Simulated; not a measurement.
# CBr2, r2SCAN: a self-consistent calculation at fixed positions

Program: an electronic-structure code (development build), plane waves with its own PAW datasets. The cell is a known structure type with other elements put in, then strained and with its atoms displaced. It was generated, and needn't be a real material.

## Input

Lengths are in Å, energies in eV and positions fractional. Keys for the starting density, mixing and convergence are left out.

```yaml
crystal:
  lattice:
    - [1.86273, 3.207678, 0.044913]
    - [-1.887313, 3.221871, -0.063585]
    - [0.180437, -0.017928, 6.288194]
  atoms:
    - { symbol: C, position: [0.949841, 0.995397, 0.985912] }
    - { symbol: Br, position: [0.282747, 0.37676, 0.257356] }
    - { symbol: Br, position: [0.678331, 0.616202, 0.722864] }
kpoints:
  mp_grid: { grid: [6, 6, 3], shift: [0.5, 0.5, 0.0] }
magnetization:
  spin_polarized: false
scf:
  occupations: { method: fermi_dirac, width: 0.0503 }
  lower_state_search: "off"
hamiltonian:
  pseudopotentials: { kind: paw }
  xc: r2scan
basis:
  ecutwfc: 500
```

## Result

- Free energy: -5832.1315 eV per cell, -1944.0438 eV per atom (its zero depends on the PAW datasets)
- Energy extrapolated to zero smearing: -5832.1315 eV per cell
- Valence electrons: 18
- k-points at the start of the run: 54
- Spin: not polarised

Electrons near each atom are the smooth valence density's integral over a sphere (radii in Å: C 1.06, Br 1.40). The spheres may overlap, only waves up to 11 Å⁻¹ are summed, and the values aren't ionic charges.

| Atom | Electrons |
|---|---|
| C 1 | 2.80 |
| Br 2 | 5.85 |
| Br 3 | 5.85 |

Long-wave Fourier components of the smooth valence density, as its integral over the cell times exp(-iG·r), in electrons:

| h k l | d, Å | Re | Im |
|---|---|---|---|
| 0 0 1 | 6.280 | 2.14 | 0.21 |
| 0 1 0 | 3.247 | -2.46 | -0.04 |
| 1 0 0 | 3.226 | 0.06 | 0.39 |
| 1 1 0 | 3.215 | -0.50 | 0.33 |
| 0 0 2 | 3.140 | -3.83 | -0.36 |
| 0 1 -1 | 2.948 | 6.04 | -0.28 |
| 1 0 1 | 2.926 | -2.96 | -0.12 |
| 1 1 -1 | 2.868 | -2.57 | 0.12 |
| 1 1 1 | 2.855 | 6.41 | 1.75 |
| 0 1 1 | 2.824 | -1.15 | -0.04 |
| 1 0 -1 | 2.816 | 6.58 | 0.68 |
| 0 1 -2 | 2.319 | 2.95 | -0.37 |
| 1 0 2 | 2.305 | 2.58 | 0.95 |
| 1 1 -2 | 2.252 | 2.79 | 0.22 |

This state isn't known to be the ground state.
